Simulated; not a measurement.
# P6Y8, r2SCAN: a self-consistent calculation at fixed positions

Program: an electronic-structure code (development build), plane waves with its own PAW datasets. The cell is a known structure type with other elements put in, then strained and with its atoms displaced. It was generated, and needn't be a real material.

## Input

Lengths are in Å, energies in eV and positions fractional. Keys for the starting density, mixing and convergence are left out.

```yaml
crystal:
  lattice:
    - [-4.139543, 4.160198, 4.158532]
    - [4.128274, -4.141263, 4.128328]
    - [4.146257, 4.147977, -4.139597]
  atoms:
    - { symbol: P, position: [0.241721, 0.602352, 0.357676] }
    - { symbol: P, position: [0.38481, 0.256672, 0.664146] }
    - { symbol: P, position: [0.77881, 0.913867, 0.156186] }
    - { symbol: P, position: [0.105052, 0.750139, 0.856287] }
    - { symbol: P, position: [0.631803, 0.383122, 0.226746] }
    - { symbol: P, position: [0.901628, 0.145971, 0.752985] }
    - { symbol: "Y", position: [0.159906, 0.159756, 0.15555] }
    - { symbol: "Y", position: [0.864455, 0.512921, 0.005789] }
    - { symbol: "Y", position: [0.505378, 0.998492, 0.341526] }
    - { symbol: "Y", position: [0.961815, 0.837807, 0.495197] }
    - { symbol: "Y", position: [0.347668, 0.509388, 0.007454] }
    - { symbol: "Y", position: [0.62385, 0.613011, 0.645317] }
    - { symbol: "Y", position: [0.997715, 0.326938, 0.46592] }
    - { symbol: "Y", position: [0.487562, 0.984436, 0.840811] }
kpoints:
  mp_grid: { grid: [3, 3, 3], shift: [0.5, 0.0, 0.0] }
magnetization:
  spin_polarized: false
scf:
  occupations: { method: gaussian, width: 0.0571 }
  lower_state_search: "off"
hamiltonian:
  pseudopotentials: { kind: paw }
  xc: r2scan
basis:
  ecutwfc: 500
```

## Result

- Free energy: -35451.2888 eV per cell, -2532.2349 eV per atom (its zero depends on the PAW datasets)
- Energy extrapolated to zero smearing: -35451.2785 eV per cell
- Valence electrons: 118
- k-points at the start of the run: 14
- Spin: not polarised

Electrons near each atom are the smooth valence density's integral over a sphere (radii in Å: P 1.39, Y 1.40). The spheres may overlap, only waves up to 11 Å⁻¹ are summed, and the values aren't ionic charges.

| Atom | Electrons |
|---|---|
| P 1 | 4.81 |
| P 2 | 4.75 |
| P 3 | 4.87 |
| P 4 | 4.74 |
| P 5 | 4.77 |
| P 6 | 4.74 |
| Y 7 | 9.08 |
| Y 8 | 9.06 |
| Y 9 | 9.00 |
| Y 10 | 9.09 |
| Y 11 | 9.09 |
| Y 12 | 9.05 |
| Y 13 | 9.14 |
| Y 14 | 8.99 |

Long-wave Fourier components of the smooth valence density, as its integral over the cell times exp(-iG·r), in electrons:

| h k l | d, Å | Re | Im |
|---|---|---|---|
| 1 0 0 | 5.881 | 0.62 | 0.11 |
| 0 0 1 | 5.868 | 0.49 | -3.02 |
| 1 0 -1 | 5.863 | -1.20 | -0.37 |
| 1 -1 0 | 5.858 | 2.03 | 1.97 |
| 0 1 -1 | 5.854 | 0.46 | 0.70 |
| 0 1 0 | 5.847 | -1.92 | -1.23 |
| 1 -1 1 | 4.154 | 0.82 | -1.05 |
| 1 1 -1 | 4.143 | -2.14 | -2.77 |
| 1 -1 -1 | 4.137 | -5.81 | -2.07 |
| 1 0 1 | 3.393 | -8.66 | -9.28 |
| 2 -1 0 | 3.393 | 13.1 | -3.25 |
| 2 0 -1 | 3.391 | -10.5 | 1.47 |
| 1 1 0 | 3.387 | -10.2 | -4.46 |
| 0 1 -2 | 3.386 | -11.8 | -4.34 |

This state isn't known to be the ground state.
